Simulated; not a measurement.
# Ag2F8Au2, PBE: a self-consistent calculation at fixed positions

Program: an electronic-structure code (development build), plane waves with its own PAW datasets. The cell is a slab in vacuum. It was generated, and needn't be a real material.

## Input

Lengths are in Å, energies in eV and positions fractional. Keys for the starting density, mixing and convergence are left out.

```yaml
crystal:
  lattice:
    - [5.852113, 0.0, 0.0]
    - [2.984696, 6.225691, 0.0]
    - [0.0, 0.0, 15.428335]
  atoms:
    - { symbol: Ag, position: [0.073979, 0.875907, 0.289066] }
    - { symbol: Ag, position: [0.668731, 0.677814, 0.126239] }
    - { symbol: F, position: [0.014563, 0.305379, 0.054095] }
    - { symbol: F, position: [0.061744, 0.539343, 0.228352] }
    - { symbol: F, position: [0.534983, 0.618239, 0.286444] }
    - { symbol: F, position: [0.488559, 0.400306, 0.114565] }
    - { symbol: F, position: [0.667829, 0.015287, 0.189881] }
    - { symbol: F, position: [0.910187, 0.798788, 0.025576] }
    - { symbol: F, position: [0.260528, 0.182998, 0.296098] }
    - { symbol: F, position: [0.200489, 0.951672, 0.1434] }
    - { symbol: Au, position: [0.971999, 0.068731, 0.048255] }
    - { symbol: Au, position: [0.37351, 0.285593, 0.212548] }
kpoints:
  mp_grid: { grid: [4, 3, 1], shift: [0.0, 0.5, 0.0] }
magnetization:
  spin_polarized: false
scf:
  occupations: { method: fermi_dirac, width: 0.1493 }
  lower_state_search: "off"
hamiltonian:
  pseudopotentials: { kind: paw }
  xc: pbe
basis:
  ecutwfc: 420
```

## Result

- Free energy: -47933.5644 eV per cell, -3994.4637 eV per atom (its zero depends on the PAW datasets)
- Energy extrapolated to zero smearing: -47933.3732 eV per cell
- Valence electrons: 132
- k-points at the start of the run: 7
- Spin: not polarised

Electrons near each atom are the smooth valence density's integral over a sphere (radii in Å: Ag 1.40, F 0.96, Au 1.40). The spheres may overlap, only waves up to 11 Å⁻¹ are summed, and the values aren't ionic charges.

| Atom | Electrons |
|---|---|
| Ag 1 | 17.64 |
| Ag 2 | 17.63 |
| F 3 | 6.80 |
| F 4 | 6.68 |
| F 5 | 6.54 |
| F 6 | 6.67 |
| F 7 | 6.68 |
| F 8 | 6.62 |
| F 9 | 6.83 |
| F 10 | 6.67 |
| Au 11 | 18.26 |
| Au 12 | 18.66 |

Long-wave Fourier components of the smooth valence density, as the integral over the cell of the density times exp(-iG·r), in electrons:

| h k l | d, Å | Re | Im |
|---|---|---|---|
| 0 0 1 | 15.428 | 53.4 | -95.2 |
| 0 0 2 | 7.714 | -29.2 | -46.5 |
| 0 1 0 | 6.226 | 14.4 | 1.86 |
| 0 1 1 | 5.773 | 9.08 | -8.65 |
| 0 1 -1 | 5.773 | 4.62 | 2.58 |
| 1 1 0 | 5.315 | 6.92 | 2.35 |
| 1 0 0 | 5.277 | 14.4 | -7.21 |
| 0 0 3 | 5.143 | -0.93 | 1.60 |
| 1 1 1 | 5.026 | 9.59 | -5.81 |
| 1 1 -1 | 5.026 | -3.16 | -6.02 |
| 1 0 1 | 4.993 | -1.45 | 14.5 |
| 1 0 -1 | 4.993 | 25.7 | 12.3 |
| 0 1 2 | 4.845 | 2.18 | 0.42 |
| 0 1 -2 | 4.845 | 9.96 | -4.36 |

This state isn't known to be the ground state.
